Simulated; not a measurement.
# Sn2Au2Zr2, a composed functional: a self-consistent calculation at fixed positions

Program: an electronic-structure code (development build), plane waves with its own PAW datasets. The cell is disordered. It was generated, and needn't be a real material.

## Input

Lengths are in Å, energies in eV and positions fractional. Keys for the starting density, mixing and convergence are left out.

```yaml
crystal:
  lattice:
    - [4.744166, -0.820548, -0.411666]
    - [-0.803121, 5.400179, 0.515671]
    - [-0.208214, -0.96493, 5.113307]
  atoms:
    - { symbol: Sn, position: [0.906799, 0.502538, 0.236178] }
    - { symbol: Sn, position: [0.061972, 0.0034, 0.488858] }
    - { symbol: Au, position: [0.406482, 0.714421, 0.574136] }
    - { symbol: Au, position: [0.281355, 0.416126, 0.957664] }
    - { symbol: Zr, position: [0.425557, 0.96669, 0.08678] }
    - { symbol: Zr, position: [0.714355, 0.329291, 0.693467] }
kpoints:
  mp_grid: { grid: [4, 4, 4], shift: [0.0, 0.5, 0.5] }
magnetization:
  spin_polarized: false
scf:
  occupations: { method: fermi_dirac }
  lower_state_search: "off"
hamiltonian:
  pseudopotentials: { kind: paw }
  xc: { exchange: { b88: 0.58, pbe: 0.42 }, correlation: pbe }
basis:
  ecutwfc: 420
```

## Result

- Free energy: -46802.6568 eV per cell, -7800.4428 eV per atom (its zero depends on the PAW datasets)
- Energy extrapolated to zero smearing: -46802.5798 eV per cell
- Valence electrons: 90
- k-points at the start of the run: 32
- Spin: not polarised

Electrons near each atom are the smooth valence density's integral over a sphere (radii in Å: Sn 1.40, Au 1.40, Zr 1.40). The spheres may overlap, only waves up to 11 Å⁻¹ are summed, and the values aren't ionic charges.

| Atom | Electrons |
|---|---|
| Sn 1 | 12.59 |
| Sn 2 | 12.40 |
| Au 3 | 18.02 |
| Au 4 | 18.13 |
| Zr 5 | 9.99 |
| Zr 6 | 10.13 |

Long-wave Fourier components of the smooth valence density, as its integral over the cell times exp(-iG·r), in electrons:

| h k l | d, Å | Re | Im |
|---|---|---|---|
| 0 1 0 | 5.160 | -12.8 | 1.25 |
| 0 0 1 | 5.148 | -4.56 | 3.10 |
| 1 0 0 | 4.544 | -6.26 | -17.0 |
| 1 -1 0 | 4.155 | -8.21 | 7.70 |
| 0 1 -1 | 3.885 | -14.9 | -12.5 |
| 1 0 -1 | 3.640 | -8.94 | 5.16 |
| 0 1 1 | 3.443 | -8.89 | -16.5 |
| 1 -1 -1 | 3.262 | 9.48 | -4.11 |
| 1 0 1 | 3.213 | -1.37 | -18.0 |
| 1 -1 1 | 3.206 | -10.1 | 6.73 |
| 1 1 0 | 2.961 | 6.39 | -9.82 |
| 1 1 -1 | 2.752 | -19.0 | 1.58 |
| 1 -2 0 | 2.649 | 13.0 | -2.06 |
| 0 2 0 | 2.580 | 11.7 | 9.89 |

This state isn't known to be the ground state.
